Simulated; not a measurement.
# GaO2N2H4, a composed functional: a self-consistent calculation at fixed positions

Program: an electronic-structure code (development build), plane waves with its own PAW datasets. The cell is a known structure type with other elements put in, then strained and with its atoms displaced. It was generated, and needn't be a real material.

## Input

Lengths are in Å, energies in eV and positions fractional. Keys for the starting density, mixing and convergence are left out.

```yaml
crystal:
  lattice:
    - [-0.100224, 3.097473, 0.059467]
    - [5.012318, -1.713678, -0.002088]
    - [1.241934, -0.130939, -4.363651]
  atoms:
    - { symbol: Ga, position: [0.006569, 0.000895, 0.996885] }
    - { symbol: O, position: [0.863134, 0.75276, 0.755598] }
    - { symbol: O, position: [0.124065, 0.238696, 0.250291] }
    - { symbol: "N", position: [0.591313, 0.22429, 0.770925] }
    - { symbol: "N", position: [0.409641, 0.777846, 0.219317] }
    - { symbol: H, position: [0.594953, 0.222196, 0.563755] }
    - { symbol: H, position: [0.407685, 0.765369, 0.431204] }
    - { symbol: H, position: [0.704106, 0.400077, 0.780196] }
    - { symbol: H, position: [0.3068, 0.58707, 0.237639] }
kpoints:
  mp_grid: { grid: [6, 4, 4], shift: [0.5, 0.5, 0.0] }
magnetization:
  spin_polarized: false
scf:
  occupations: { method: fermi_dirac, width: 0.0516 }
  lower_state_search: "off"
hamiltonian:
  pseudopotentials: { kind: paw }
  xc: { exchange: { rpbe: 0.2, slater: 0.8 }, correlation: lda }
total_charge: -2
basis:
  ecutwfc: 420
```

## Result

- Free energy: -5652.6533 eV per cell, -628.0726 eV per atom (its zero depends on the PAW datasets)
- Energy extrapolated to zero smearing: -5652.6316 eV per cell
- Valence electrons: 41
- k-points at the start of the run: 48
- Spin: not polarised

Electrons near each atom are the smooth valence density's integral over a sphere (radii in Å: Ga 1.40, O 0.95, N 1.02, H 0.66). The spheres may overlap, only waves up to 11 Å⁻¹ are summed, and the values aren't ionic charges.

| Atom | Electrons |
|---|---|
| Ga 1 | 13.70 |
| O 2 | 5.68 |
| O 3 | 5.69 |
| N 4 | 5.70 |
| N 5 | 5.65 |
| H 6 | 1.14 |
| H 7 | 1.14 |
| H 8 | 1.30 |
| H 9 | 1.19 |

Long-wave Fourier components of the smooth valence density, as its integral over the cell times exp(-iG·r), in electrons:

| h k l | d, Å | Re | Im |
|---|---|---|---|
| 0 1 0 | 4.775 | 11.8 | -0.10 |
| 0 0 1 | 4.368 | 11.1 | 0.22 |
| 0 1 1 | 3.760 | 8.88 | 0.26 |
| 1 -1 0 | 2.986 | 10.1 | -0.19 |
| 1 0 0 | 2.896 | 7.84 | -0.08 |
| 0 1 -1 | 2.865 | 9.76 | 0.33 |
| 1 -1 -1 | 2.619 | -2.87 | -0.48 |
| 1 0 1 | 2.463 | -1.92 | -0.33 |
| 0 2 0 | 2.388 | -5.54 | -0.46 |
| 0 2 1 | 2.379 | 8.31 | 0.10 |
| 1 0 -1 | 2.367 | 17.3 | -0.23 |
| 1 -1 1 | 2.336 | 17.8 | -0.17 |
| 1 -2 0 | 2.278 | 7.88 | -0.26 |
| 1 -2 -1 | 2.231 | -1.69 | -0.31 |

This state isn't known to be the ground state.
